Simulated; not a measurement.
# Cs2Gd2Zn2Se6, PBE: a self-consistent calculation at fixed positions

Program: an electronic-structure code (development build), plane waves with its own PAW datasets. The cell is a known structure type with other elements put in, then strained and with its atoms displaced. It was generated, and needn't be a real material.

## Input

Lengths are in Å, energies in eV and positions fractional. Keys for the starting density, mixing and convergence are left out.

```yaml
crystal:
  lattice:
    - [4.41006, 0.023938, 0.009034]
    - [2.159017, -8.2011, -0.009802]
    - [-0.023931, -0.019734, -11.279642]
  atoms:
    - { symbol: Cs, position: [0.752838, 0.508502, 0.747896] }
    - { symbol: Cs, position: [0.260176, 0.48954, 0.253118] }
    - { symbol: Gd, position: [0.982951, 0.007519, 0.991305] }
    - { symbol: Gd, position: [0.018474, 0.993713, 0.499768] }
    - { symbol: Zn, position: [0.454651, 0.080704, 0.753419] }
    - { symbol: Zn, position: [0.528664, 0.916847, 0.253183] }
    - { symbol: Se, position: [0.398824, 0.245773, 0.945897] }
    - { symbol: Se, position: [0.601904, 0.753894, 0.449855] }
    - { symbol: Se, position: [0.617078, 0.757712, 0.057701] }
    - { symbol: Se, position: [0.35496, 0.242262, 0.551993] }
    - { symbol: Se, position: [0.064164, 0.877481, 0.741942] }
    - { symbol: Se, position: [0.95247, 0.111763, 0.251131] }
kpoints:
  mp_grid: { grid: [4, 3, 2], shift: [0.5, 0.5, 0.5] }
magnetization:
  spin_polarized: false
scf:
  occupations: { method: fermi_dirac, width: 0.0303 }
  lower_state_search: "off"
hamiltonian:
  pseudopotentials: { kind: paw }
  xc: pbe
basis:
  ecutwfc: 420
```

## Result

- Free energy: -69459.3577 eV per cell, -5788.2798 eV per atom (its zero depends on the PAW datasets)
- Energy extrapolated to zero smearing: -69459.3050 eV per cell
- Valence electrons: 174
- k-points at the start of the run: 12
- Spin: not polarised

Electrons near each atom are the smooth valence density's integral over a sphere (radii in Å: Cs 1.40, Gd 1.40, Zn 1.40, Se 1.40). The spheres may overlap, only waves up to 11 Å⁻¹ are summed, and the values aren't ionic charges.

| Atom | Electrons |
|---|---|
| Cs 1 | 6.68 |
| Cs 2 | 6.67 |
| Gd 3 | 15.70 |
| Gd 4 | 15.72 |
| Zn 5 | 11.02 |
| Zn 6 | 11.04 |
| Se 7 | 14.99 |
| Se 8 | 14.97 |
| Se 9 | 14.95 |
| Se 10 | 14.95 |
| Se 11 | 14.98 |
| Se 12 | 14.99 |

Long-wave Fourier components of the smooth valence density, as its integral over the cell times exp(-iG·r), in electrons:

| h k l | d, Å | Re | Im |
|---|---|---|---|
| 0 0 1 | 11.280 | -1.49 | 0.72 |
| 0 1 0 | 8.213 | 62.0 | 0.71 |
| 0 1 1 | 6.650 | 9.33 | -1.97 |
| 0 1 -1 | 6.628 | -10.1 | -2.39 |
| 0 0 2 | 5.640 | 12.3 | 0.61 |
| 0 1 2 | 4.657 | 4.95 | -0.04 |
| 0 1 -2 | 4.642 | -0.02 | -1.93 |
| 1 0 0 | 4.271 | -7.22 | -3.92 |
| 1 1 0 | 4.247 | -4.63 | -3.55 |
| 0 2 0 | 4.106 | -3.68 | 0.18 |
| 1 0 -1 | 4.001 | -17.0 | 4.80 |
| 1 0 1 | 3.988 | 12.8 | 7.60 |
| 1 1 -1 | 3.979 | 18.5 | 5.44 |
| 1 1 1 | 3.971 | -16.8 | 5.16 |

This state isn't known to be the ground state.
